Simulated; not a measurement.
# Cu6Al2, a composed functional: a self-consistent calculation at fixed positions

Program: an electronic-structure code (development build), plane waves with its own PAW datasets. The cell is a known structure type with other elements put in, at an estimated volume. It was generated, and needn't be a real material.

## Input

Lengths are in Å, energies in eV and positions fractional. Keys for the starting density, mixing and convergence are left out.

```yaml
crystal:
  lattice:
    - [5.12851429, 0.0, 0.0]
    - [0.0, 4.03555295, 0.0]
    - [0.0, 0.0, 4.42789809]
  atoms:
    - { symbol: Cu, position: [0.0, 0.5, 0.667] }
    - { symbol: Cu, position: [0.5, 0.0, 0.333] }
    - { symbol: Al, position: [0.0, 0.0, 0.333] }
    - { symbol: Al, position: [0.5, 0.5, 0.667] }
    - { symbol: Cu, position: [0.25, 0.0, 0.833] }
    - { symbol: Cu, position: [0.75, 0.0, 0.833] }
    - { symbol: Cu, position: [0.75, 0.5, 0.167] }
    - { symbol: Cu, position: [0.25, 0.5, 0.167] }
kpoints:
  mp_grid: { grid: [4, 5, 4], shift: [0.5, 0.5, 0.0] }
magnetization:
  spin_polarized: false
scf:
  occupations: { method: cold, width: 0.2484 }
  lower_state_search: "off"
hamiltonian:
  pseudopotentials: { kind: paw }
  xc: { exchange: { pbe: 0.3, rpbe: 0.7 }, correlation: lda }
basis:
  ecutwfc: 420
```

## Result

- Free energy: -41068.6855 eV per cell, -5133.5857 eV per atom (its zero depends on the PAW datasets)
- Energy extrapolated to zero smearing: -41068.6885 eV per cell
- Valence electrons: 120
- k-points at the start of the run: 18
- Spin: not polarised

Electrons near each atom are the smooth valence density's integral over a sphere (radii in Å: Cu 1.40, Al 1.40). The spheres may overlap, only waves up to 11 Å⁻¹ are summed, and the values aren't ionic charges.

| Atom | Electrons |
|---|---|
| Cu 1 | 19.08 |
| Cu 2 | 19.08 |
| Al 3 | 2.64 |
| Al 4 | 2.64 |
| Cu 5 | 19.07 |
| Cu 6 | 19.07 |
| Cu 7 | 19.07 |
| Cu 8 | 19.07 |

Long-wave Fourier components of the smooth valence density, as its integral over the cell times exp(-iG·r), in electrons:

| h k l | d, Å | Re | Im |
|---|---|---|---|
| 0 0 1 | 4.428 | 15.1 | 0.00 |
| 1 0 1 | 3.352 | 0.00 | 25.1 |
| 1 0 -1 | 3.352 | 0.00 | -25.1 |
| 1 1 0 | 3.171 | -28.6 | 0.00 |
| 1 -1 0 | 3.171 | -28.6 | 0.00 |
| 0 1 1 | 2.983 | 0.00 | 24.4 |
| 0 1 -1 | 2.983 | 0.00 | -24.4 |
| 1 1 1 | 2.578 | 13.3 | 0.00 |
| 1 1 -1 | 2.578 | 13.3 | 0.00 |
| 1 -1 1 | 2.578 | 13.3 | 0.00 |
| 1 -1 -1 | 2.578 | 13.3 | 0.00 |
| 2 0 0 | 2.564 | -26.5 | 0.00 |
| 2 0 1 | 2.219 | -36.7 | 0.00 |
| 2 0 -1 | 2.219 | -36.7 | 0.00 |

This state isn't known to be the ground state.
